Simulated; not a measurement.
# LaRuO3, a composed functional: a self-consistent calculation at fixed positions

Program: an electronic-structure code (development build), plane waves with its own PAW datasets. The cell is a known structure type with other elements put in, then strained and with its atoms displaced. It was generated, and needn't be a real material.

## Input

Lengths are in Å, energies in eV and positions fractional. Keys for the starting density, mixing and convergence are left out.

```yaml
crystal:
  lattice:
    - [3.860403, -0.083112, 0.006448]
    - [-0.083112, 3.951069, 0.02178]
    - [0.006448, 0.02178, 3.957227]
  atoms:
    - { symbol: La, position: [0.969637, 0.992982, 0.024123] }
    - { symbol: Ru, position: [0.49211, 0.498812, 0.487388] }
    - { symbol: O, position: [0.518512, 0.53989, 0.997467] }
    - { symbol: O, position: [0.000527, 0.524935, 0.515099] }
    - { symbol: O, position: [0.4962, 0.97639, 0.522532] }
kpoints:
  mp_grid: { grid: [5, 5, 5], shift: [0.0, 0.0, 0.5] }
magnetization:
  spin_polarized: false
scf:
  occupations: { method: gaussian, width: 0.1052 }
  lower_state_search: "off"
hamiltonian:
  pseudopotentials: { kind: paw }
  xc: { exchange: r2scan, correlation: pbe }
basis:
  ecutwfc: 500
```

## Result

- Free energy: -13863.3709 eV per cell, -2772.6742 eV per atom (its zero depends on the PAW datasets)
- Energy extrapolated to zero smearing: -13863.3609 eV per cell
- Valence electrons: 45
- k-points at the start of the run: 63
- Spin: not polarised

Electrons near each atom are the smooth valence density's integral over a sphere (radii in Å: La 1.40, Ru 1.40, O 0.95). The spheres may overlap, only waves up to 11 Å⁻¹ are summed, and the values aren't ionic charges.

| Atom | Electrons |
|---|---|
| La 1 | 8.09 |
| Ru 2 | 16.12 |
| O 3 | 5.81 |
| O 4 | 5.83 |
| O 5 | 5.82 |

Long-wave Fourier components of the smooth valence density, as the integral over the cell of the density times exp(-iG·r), in electrons:

| h k l | d, Å | Re | Im |
|---|---|---|---|
| 0 0 1 | 3.957 | -11.0 | -0.51 |
| 0 1 0 | 3.948 | -10.8 | 3.02 |
| 1 0 0 | 3.858 | -11.0 | 0.98 |
| 1 -1 0 | 2.820 | 8.27 | 1.34 |
| 0 1 1 | 2.811 | 8.12 | 0.35 |
| 0 1 -1 | 2.780 | 8.30 | -0.31 |
| 1 0 1 | 2.767 | 7.95 | 1.64 |
| 1 0 -1 | 2.757 | 7.76 | 1.77 |
| 1 1 0 | 2.702 | 7.43 | -0.29 |
| 1 -1 -1 | 2.302 | 5.71 | 2.35 |
| 1 -1 1 | 2.291 | 5.78 | -1.09 |
| 1 1 1 | 2.242 | 5.45 | -2.81 |
| 1 1 -1 | 2.221 | 5.06 | 0.44 |
| 0 0 2 | 1.978 | 15.6 | -0.77 |

This state isn't known to be the ground state.
